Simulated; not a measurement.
# NC2Yb2, PBE0: a self-consistent calculation at fixed positions

Program: an electronic-structure code (development build), plane waves with its own PAW datasets. The cell is a known structure type with other elements put in, at an estimated volume. It was generated, and needn't be a real material.

## Input

Lengths are in Å, energies in eV and positions fractional. Keys for the starting density, mixing and convergence are left out.

```yaml
crystal:
  lattice:
    - [1.73164184, 2.99929041, 0.0]
    - [-1.73164184, 2.99929041, 0.0]
    - [0.0, 0.0, 6.16687378]
  atoms:
    - { symbol: "N", position: [0.0, 0.0, 0.0] }
    - { symbol: C, position: [0.3333, 0.3334, 0.62] }
    - { symbol: C, position: [0.6667, 0.6666, 0.38] }
    - { symbol: Yb, position: [0.3333, 0.3334, 0.29] }
    - { symbol: Yb, position: [0.6667, 0.6666, 0.71] }
kpoints:
  mp_grid: { grid: [4, 4, 2], shift: [0, 0, 0] }
magnetization:
  spin_polarized: false
scf:
  occupations: { method: fermi_dirac }
hamiltonian:
  pseudopotentials: { kind: paw }
  xc: pbe0
basis:
  ecutwfc: 420
```

## Result

The hybrid ran on the mesh above. Its free energy and density were then corrected to a 6×6×3 mesh, by adding the change that a PBE run showed between the two meshes.

- Free energy: -28458.2316 eV per cell, -5691.6463 eV per atom (its zero depends on the PAW datasets)
- Valence electrons: 61
- k-points at the start of the run: 14
- Spin: not polarised

Electrons near each atom are the smooth valence density's integral over a sphere (radii in Å: N 1.02, C 1.06, Yb 1.40). The spheres may overlap, only waves up to 11 Å⁻¹ are summed, and the values aren't ionic charges.

| Atom | Electrons |
|---|---|
| N 1 | 4.42 |
| C 2 | 3.93 |
| C 3 | 3.93 |
| Yb 4 | 22.93 |
| Yb 5 | 22.93 |

Long-wave Fourier components of the smooth valence density, as its integral over the cell times exp(-iG·r), in electrons:

| h k l | d, Å | Re | Im |
|---|---|---|---|
| 0 0 1 | 6.167 | -11.3 | 0.00 |
| 0 0 2 | 3.083 | -25.5 | 0.00 |
| 0 1 0 | 2.999 | -15.5 | 0.00 |
| 1 0 0 | 2.999 | -15.5 | 0.00 |
| 1 1 0 | 2.999 | -15.5 | 0.00 |
| 0 1 1 | 2.697 | -14.9 | 0.00 |
| 0 1 -1 | 2.697 | 31.6 | 0.00 |
| 1 0 1 | 2.697 | -14.8 | 0.00 |
| 1 0 -1 | 2.697 | 31.6 | 0.00 |
| 1 1 1 | 2.697 | 31.6 | 0.00 |
| 1 1 -1 | 2.697 | -14.8 | 0.00 |
| 0 1 2 | 2.150 | 21.5 | 0.00 |
| 0 1 -2 | 2.150 | 5.06 | 0.00 |
| 1 0 2 | 2.150 | 21.5 | 0.00 |

This state isn't known to be the ground state.
